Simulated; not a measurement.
# SeO2Gd2, r2SCAN: a self-consistent calculation at fixed positions

Program: an electronic-structure code (development build), plane waves with its own PAW datasets. The cell is disordered. It was generated, and needn't be a real material.

## Input

Lengths are in Å, energies in eV and positions fractional. Keys for the starting density, mixing and convergence are left out.

```yaml
crystal:
  lattice:
    - [4.595178, -0.356581, 1.04807]
    - [0.877319, 4.537601, 0.77443]
    - [0.363673, -0.499735, 4.730596]
  atoms:
    - { symbol: Se, position: [0.671026, 0.319353, 0.127061] }
    - { symbol: O, position: [0.424099, 0.808905, 0.397408] }
    - { symbol: O, position: [0.417515, 0.367154, 0.569419] }
    - { symbol: Gd, position: [0.245628, 0.955738, 0.939692] }
    - { symbol: Gd, position: [0.894169, 0.583244, 0.544624] }
kpoints:
  mp_grid: { grid: [4, 4, 4], shift: [0.0, 0.0, 0.5] }
magnetization:
  spin_polarized: false
scf:
  occupations: { method: gaussian, width: 0.0137 }
  lower_state_search: standard
hamiltonian:
  pseudopotentials: { kind: paw }
  xc: r2scan
basis:
  ecutwfc: 500
```

## Result

- Free energy: -25293.8519 eV per cell, -5058.7704 eV per atom (its zero depends on the PAW datasets)
- Energy extrapolated to zero smearing: -25293.8518 eV per cell
- Valence electrons: 64
- k-points at the start of the run: 32
- Spin: not polarised

Electrons near each atom are the smooth valence density's integral over a sphere (radii in Å: Se 1.40, O 0.95, Gd 1.40). The spheres may overlap, only waves up to 11 Å⁻¹ are summed, and the values aren't ionic charges.

| Atom | Electrons |
|---|---|
| Se 1 | 15.07 |
| O 2 | 5.53 |
| O 3 | 5.55 |
| Gd 4 | 15.79 |
| Gd 5 | 15.80 |

Long-wave Fourier components of the smooth valence density, as its integral over the cell times exp(-iG·r), in electrons:

| h k l | d, Å | Re | Im |
|---|---|---|---|
| 0 1 0 | 4.633 | -5.97 | -0.45 |
| 0 0 1 | 4.545 | -0.31 | -1.62 |
| 1 0 0 | 4.469 | -4.72 | 1.32 |
| 1 0 1 | 3.794 | 4.40 | 0.84 |
| 1 1 0 | 3.446 | 5.27 | -12.4 |
| 0 1 1 | 3.303 | 11.8 | -8.06 |
| 0 1 -1 | 3.190 | 23.0 | -12.4 |
| 1 1 1 | 3.158 | 20.2 | -17.8 |
| 1 -1 0 | 3.027 | -12.4 | -27.4 |
| 1 0 -1 | 2.801 | -12.6 | -11.6 |
| 1 -1 1 | 2.755 | -1.54 | -0.72 |
| 1 1 -1 | 2.462 | 16.5 | 1.43 |
| 1 -1 -1 | 2.336 | -5.53 | -11.3 |
| 1 0 2 | 2.321 | 19.2 | -3.04 |

This state isn't known to be the ground state.
